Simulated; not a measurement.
# V2O6Mg, r2SCAN: a self-consistent calculation at fixed positions

Program: an electronic-structure code (development build), plane waves with its own PAW datasets. The cell matches entry 1522587 of the Crystallography Open Database, at 0.980 times its volume per atom.

## Input

Lengths are in Å, energies in eV and positions fractional. Keys for the starting density, mixing and convergence are left out.

```yaml
crystal:
  lattice:
    - [0.0, 3.477866, 0.0]
    - [4.607527, -1.738933, 0.0]
    - [2.479196, 0.0, -6.207872]
  atoms:
    - { symbol: V, position: [0.80514, 0.61028, 0.6564] }
    - { symbol: V, position: [0.19486, 0.38972, 0.3436] }
    - { symbol: O, position: [0.9607, 0.9214, 0.7236] }
    - { symbol: O, position: [0.0393, 0.0786, 0.2764] }
    - { symbol: Mg, position: [0.0, 0.0, 0.0] }
    - { symbol: O, position: [0.693, 0.386, 0.4348] }
    - { symbol: O, position: [0.307, 0.614, 0.5652] }
    - { symbol: O, position: [0.6517, 0.3034, 0.8867] }
    - { symbol: O, position: [0.3483, 0.6966, 0.1133] }
kpoints:
  mp_grid: { grid: [6, 4, 3], shift: [0.0, 0.0, 0.5] }
magnetization:
  spin_polarized: false
scf:
  occupations: { method: fermi_dirac }
  lower_state_search: "off"
hamiltonian:
  pseudopotentials: { kind: paw }
  xc: r2scan
basis:
  ecutwfc: 500
```

## Result

- Free energy: -11180.3850 eV per cell, -1242.2650 eV per atom (its zero depends on the PAW datasets)
- Energy extrapolated to zero smearing: -11180.3850 eV per cell
- Valence electrons: 72
- k-points at the start of the run: 38
- Spin: not polarised

Electrons near each atom are the smooth valence density's integral over a sphere (radii in Å: V 1.40, O 0.95, Mg 1.40). The spheres may overlap, only waves up to 11 Å⁻¹ are summed, and the values aren't ionic charges.

| Atom | Electrons |
|---|---|
| V 1 | 14.55 |
| V 2 | 14.55 |
| O 3 | 5.78 |
| O 4 | 5.78 |
| Mg 5 | 9.37 |
| O 6 | 5.83 |
| O 7 | 5.83 |
| O 8 | 5.78 |
| O 9 | 5.78 |

Long-wave Fourier components of the smooth valence density, as its integral over the cell times exp(-iG·r), in electrons:

| h k l | d, Å | Re | Im |
|---|---|---|---|
| 0 0 1 | 6.208 | -7.31 | 0.00 |
| 0 1 1 | 4.359 | 7.86 | 0.00 |
| 0 1 0 | 4.279 | -9.28 | 0.00 |
| 1 0 0 | 3.222 | 13.3 | 0.00 |
| 1 -1 0 | 3.222 | 13.3 | 0.00 |
| 0 1 2 | 3.123 | 23.5 | 0.00 |
| 0 0 2 | 3.104 | -0.42 | 0.00 |
| 1 0 1 | 3.038 | -14.9 | 0.00 |
| 1 -1 -1 | 3.038 | -14.9 | 0.00 |
| 0 1 -1 | 3.036 | 26.5 | 0.00 |
| 1 0 -1 | 2.709 | 16.9 | 0.00 |
| 1 -1 1 | 2.709 | 16.9 | 0.00 |
| 1 0 2 | 2.410 | -3.65 | 0.00 |
| 1 -1 -2 | 2.410 | -3.65 | 0.00 |

This state isn't known to be the ground state.
